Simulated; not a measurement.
# Mg2In2, r2SCAN: a self-consistent calculation at fixed positions

Program: an electronic-structure code (development build), plane waves with its own PAW datasets. The cell is strained, with displaced atoms. It was generated, and needn't be a real material.

## Input

Lengths are in Å, energies in eV and positions fractional. Keys for the starting density, mixing and convergence are left out.

```yaml
crystal:
  lattice:
    - [4.52354, -0.066192, 0.055611]
    - [-0.066192, 4.514661, 0.035183]
    - [0.053328, 0.033739, 4.375615]
  atoms:
    - { symbol: Mg, position: [0.009169, 0.497247, 0.49442] }
    - { symbol: Mg, position: [0.497782, 0.018575, 0.51922] }
    - { symbol: In, position: [0.021931, 0.020021, 0.003018] }
    - { symbol: In, position: [0.521524, 0.496229, 0.014319] }
kpoints:
  mp_grid: { grid: [4, 4, 4], shift: [0.0, 0.5, 0.0] }
magnetization:
  spin_polarized: false
scf:
  occupations: { method: gaussian, width: 0.0178 }
  lower_state_search: "off"
hamiltonian:
  pseudopotentials: { kind: paw }
  xc: r2scan
basis:
  ecutwfc: 500
```

## Result

- Free energy: -15076.9472 eV per cell, -3769.2368 eV per atom (its zero depends on the PAW datasets)
- Energy extrapolated to zero smearing: -15076.9472 eV per cell
- Valence electrons: 46
- k-points at the start of the run: 32
- Spin: not polarised

Electrons near each atom are the smooth valence density's integral over a sphere (radii in Å: Mg 1.40, In 1.40). The spheres may overlap, only waves up to 11 Å⁻¹ are summed, and the values aren't ionic charges.

| Atom | Electrons |
|---|---|
| Mg 1 | 8.86 |
| Mg 2 | 8.86 |
| In 3 | 11.51 |
| In 4 | 11.51 |

Long-wave Fourier components of the smooth valence density, as the integral over the cell of the density times exp(-iG·r), in electrons:

| h k l | d, Å | Re | Im |
|---|---|---|---|
| 1 0 0 | 4.521 | -0.02 | -0.62 |
| 0 1 0 | 4.513 | -0.13 | -2.59 |
| 0 0 1 | 4.374 | 3.29 | -0.37 |
| 1 -1 0 | 3.242 | 1.58 | -1.79 |
| 1 0 1 | 3.183 | 0.06 | -0.08 |
| 0 1 1 | 3.166 | 0.13 | 1.49 |
| 1 1 0 | 3.148 | 1.15 | -1.92 |
| 0 1 -1 | 3.116 | 0.00 | -1.88 |
| 1 0 -1 | 3.105 | -0.08 | 1.06 |
| 1 -1 1 | 2.613 | 26.2 | -2.02 |
| 1 -1 -1 | 2.597 | 26.0 | 0.51 |
| 1 1 1 | 2.590 | 25.7 | -4.62 |
| 1 1 -1 | 2.521 | 25.4 | -2.04 |
| 2 0 0 | 2.260 | 22.9 | -3.52 |

This state isn't known to be the ground state.
